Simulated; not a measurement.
# Ta2S4Sn2, r2SCAN: a self-consistent calculation at fixed positions

Program: an electronic-structure code (development build), plane waves with its own PAW datasets. The cell is a known structure type with other elements put in, at an estimated volume, with no exact symmetry. It was generated, and needn't be a real material.

## Input

Lengths are in Å, energies in eV and positions fractional. Keys for the starting density, mixing and convergence are left out.

```yaml
crystal:
  lattice:
    - [1.69160353, 2.84998603, -0.01677547]
    - [-1.67825488, 2.8422785, 0.02257056]
    - [-0.20751298, 0.01764863, 17.06584967]
  atoms:
    - { symbol: Ta, position: [0.334888, 0.341577, 0.242757] }
    - { symbol: Ta, position: [0.702693, 0.656318, 0.750561] }
    - { symbol: S, position: [0.003896, 0.976957, 0.163294] }
    - { symbol: S, position: [0.954146, 0.946848, 0.65481] }
    - { symbol: S, position: [0.003179, 0.97744, 0.335468] }
    - { symbol: S, position: [0.023897, 0.000873, 0.843496] }
    - { symbol: Sn, position: [0.982423, 0.972876, 0.001899] }
    - { symbol: Sn, position: [0.998227, 0.938829, 0.505878] }
kpoints:
  mp_grid: { grid: [6, 6, 1], shift: [0.5, 0.5, 0.0] }
magnetization:
  spin_polarized: false
scf:
  occupations: { method: fermi_dirac }
  lower_state_search: "off"
hamiltonian:
  pseudopotentials: { kind: paw }
  xc: r2scan
basis:
  ecutwfc: 500
```

## Result

- Free energy: -35595.4716 eV per cell, -4449.4340 eV per atom (its zero depends on the PAW datasets)
- Energy extrapolated to zero smearing: -35595.4322 eV per cell
- Valence electrons: 78
- k-points at the start of the run: 18
- Spin: not polarised

Electrons near each atom are the smooth valence density's integral over a sphere (radii in Å: Ta 1.40, S 1.32, Sn 1.40). The spheres may overlap, only waves up to 11 Å⁻¹ are summed, and the values aren't ionic charges.

| Atom | Electrons |
|---|---|
| Ta 1 | 11.56 |
| Ta 2 | 11.34 |
| S 3 | 5.79 |
| S 4 | 5.63 |
| S 5 | 5.53 |
| S 6 | 5.56 |
| Sn 7 | 12.10 |
| Sn 8 | 12.12 |

Long-wave Fourier components of the smooth valence density, as the integral over the cell of the density times exp(-iG·r), in electrons:

| h k l | d, Å | Re | Im |
|---|---|---|---|
| 0 0 1 | 17.062 | 0.62 | 0.02 |
| 0 0 2 | 8.531 | -7.01 | -2.30 |
| 0 0 3 | 5.687 | -1.47 | 2.25 |
| 0 0 4 | 4.266 | 28.2 | -0.71 |
| 0 0 5 | 3.412 | 2.04 | 0.77 |
| 1 0 0 | 2.905 | 20.4 | 1.74 |
| 0 1 0 | 2.893 | 17.7 | 5.68 |
| 1 0 -1 | 2.873 | 11.5 | -1.33 |
| 0 1 1 | 2.863 | -10.1 | -2.37 |
| 1 0 1 | 2.855 | -11.7 | 1.21 |
| 1 1 0 | 2.846 | 16.9 | 7.55 |
| 0 0 6 | 2.844 | 12.7 | -3.54 |
| 0 1 -1 | 2.843 | 10.7 | -2.13 |
| 1 1 1 | 2.808 | 10.0 | -3.01 |

This state isn't known to be the ground state.
